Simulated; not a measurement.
# PdCoO2, LDA +U: a self-consistent calculation at fixed positions

Program: an electronic-structure code (development build), plane waves with its own PAW datasets. The cell matches entry 4515175 of the Crystallography Open Database, at 1.000 times its volume per atom.

## Input

Lengths are in Å, energies in eV and positions fractional. Keys for the starting density, mixing and convergence are left out.

```yaml
crystal:
  lattice:
    - [1.42254346, 0.82130509, 5.96018208]
    - [-1.42254346, 0.82130509, 5.96018208]
    - [0.0, -1.64261018, 5.96018208]
  atoms:
    - { symbol: Pd, position: [0.0, 0.0, 0.0] }
    - { symbol: Co, position: [0.5, 0.5, 0.5] }
    - { symbol: O, position: [0.11215, 0.11215, 0.11215] }
    - { symbol: O, position: [0.88785, 0.88785, 0.88785] }
kpoints:
  mp_grid: { grid: [7, 7, 7], shift: [0.5, 0.5, 0.5] }
magnetization:
  spin_polarized: false
scf:
  occupations: { method: fermi_dirac }
  lower_state_search: "off"
hamiltonian:
  pseudopotentials: { kind: paw }
  xc: lda
  hubbard:
    projectors: all-electron-ortho-atomic
    sites: [{ species: Co, l: d, u: 2.82, j: 0.58 }]
basis:
  ecutwfc: 420
```

## Result

- Free energy: -13015.1670 eV per cell, -3253.7917 eV per atom (its zero depends on the PAW datasets)
- Energy extrapolated to zero smearing: -13015.1427 eV per cell
- Valence electrons: 47
- k-points at the start of the run: 44
- Spin: not polarised

Electrons near each atom are the smooth valence density's integral over a sphere (radii in Å: Pd 1.40, Co 1.39, O 0.95). The spheres may overlap, only waves up to 11 Å⁻¹ are summed, and the values aren't ionic charges.

| Atom | Electrons |
|---|---|
| Pd 1 | 17.39 |
| Co 2 | 17.95 |
| O 3 | 5.69 |
| O 4 | 5.69 |

Eigenvalues of the Hubbard occupation matrices (for one spin):

- Co 2 3d: 0.39 0.39 0.98 0.98 0.98

Long-wave Fourier components of the smooth valence density, as its integral over the cell times exp(-iG·r), in electrons:

| h k l | d, Å | Re | Im |
|---|---|---|---|
| 1 1 1 | 5.960 | -5.31 | 0.00 |
| 2 2 2 | 2.980 | 20.0 | 0.00 |
| 0 0 1 | 2.441 | 4.04 | 0.00 |
| 0 1 0 | 2.441 | 4.04 | 0.00 |
| 1 0 0 | 2.441 | 4.04 | 0.00 |
| 1 1 0 | 2.375 | 21.3 | 0.00 |
| 0 1 1 | 2.375 | 21.3 | 0.00 |
| 1 0 1 | 2.375 | 21.3 | 0.00 |
| 1 1 2 | 2.158 | 12.2 | 0.00 |
| 1 2 1 | 2.158 | 12.2 | 0.00 |
| 2 1 1 | 2.158 | 12.2 | 0.00 |
| 1 2 2 | 2.029 | -7.71 | 0.00 |
| 2 1 2 | 2.029 | -7.71 | 0.00 |
| 2 2 1 | 2.029 | -7.71 | 0.00 |

This state isn't known to be the ground state.
